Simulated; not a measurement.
# KMoF6Cs2, a composed functional: a self-consistent calculation at fixed positions

Program: an electronic-structure code (development build), plane waves with its own PAW datasets. The cell is a known structure type with other elements put in, at an estimated volume. It was generated, and needn't be a real material.

## Input

Lengths are in Å, energies in eV and positions fractional. Keys for the starting density, mixing and convergence are left out.

```yaml
crystal:
  lattice:
    - [0.0, 4.46999193, 4.46999193]
    - [4.46999193, 0.0, 4.46999193]
    - [4.46999193, 4.46999193, 0.0]
  atoms:
    - { symbol: K, position: [0.5, 0.5, 0.5] }
    - { symbol: Mo, position: [0.0, 0.0, 0.0] }
    - { symbol: F, position: [0.785, 0.215, 0.215] }
    - { symbol: F, position: [0.215, 0.785, 0.215] }
    - { symbol: F, position: [0.215, 0.785, 0.785] }
    - { symbol: F, position: [0.785, 0.215, 0.785] }
    - { symbol: F, position: [0.215, 0.215, 0.785] }
    - { symbol: F, position: [0.785, 0.785, 0.215] }
    - { symbol: Cs, position: [0.25, 0.25, 0.25] }
    - { symbol: Cs, position: [0.75, 0.75, 0.75] }
kpoints:
  mp_grid: { grid: [4, 4, 4], shift: [0.0, 0.0, 0.0] }
magnetization:
  spin_polarized: false
scf:
  occupations: { method: fermi_dirac }
  lower_state_search: "off"
hamiltonian:
  pseudopotentials: { kind: paw }
  xc: { exchange: { b88: 0.79, rpw86: 0.21 }, correlation: pbe }
basis:
  ecutwfc: 420
```

## Result

- Free energy: -22795.9644 eV per cell, -2279.5964 eV per atom (its zero depends on the PAW datasets)
- Energy extrapolated to zero smearing: -22795.7683 eV per cell
- Valence electrons: 83
- k-points at the start of the run: 8
- Spin: not polarised

Electrons near each atom are the smooth valence density's integral over a sphere (radii in Å: K 1.40, Mo 1.40, F 0.96, Cs 1.40). The spheres may overlap, only waves up to 11 Å⁻¹ are summed, and the values aren't ionic charges.

| Atom | Electrons |
|---|---|
| K 1 | 7.92 |
| Mo 2 | 13.82 |
| F 3 | 6.77 |
| F 4 | 6.77 |
| F 5 | 6.77 |
| F 6 | 6.77 |
| F 7 | 6.77 |
| F 8 | 6.77 |
| Cs 9 | 6.71 |
| Cs 10 | 6.71 |

Long-wave Fourier components of the smooth valence density, as its integral over the cell times exp(-iG·r), in electrons:

| h k l | d, Å | Re | Im |
|---|---|---|---|
| 0 1 0 | 5.162 | 12.5 | 0.00 |
| 1 0 0 | 5.162 | 12.5 | 0.00 |
| 1 1 1 | 5.162 | 12.5 | 0.00 |
| 0 0 1 | 5.162 | 12.5 | 0.00 |
| 0 1 1 | 4.470 | 20.4 | 0.00 |
| 1 0 1 | 4.470 | 20.4 | 0.00 |
| 1 1 0 | 4.470 | 20.4 | 0.00 |
| 1 1 2 | 3.161 | 10.8 | 0.00 |
| 1 -1 0 | 3.161 | 10.8 | 0.00 |
| 0 1 -1 | 3.161 | 10.8 | 0.00 |
| 1 0 -1 | 3.161 | 10.8 | 0.00 |
| 1 2 1 | 3.161 | 10.8 | 0.00 |
| 2 1 1 | 3.161 | 10.8 | 0.00 |
| 0 1 2 | 2.696 | 0.49 | 0.00 |

This state isn't known to be the ground state.
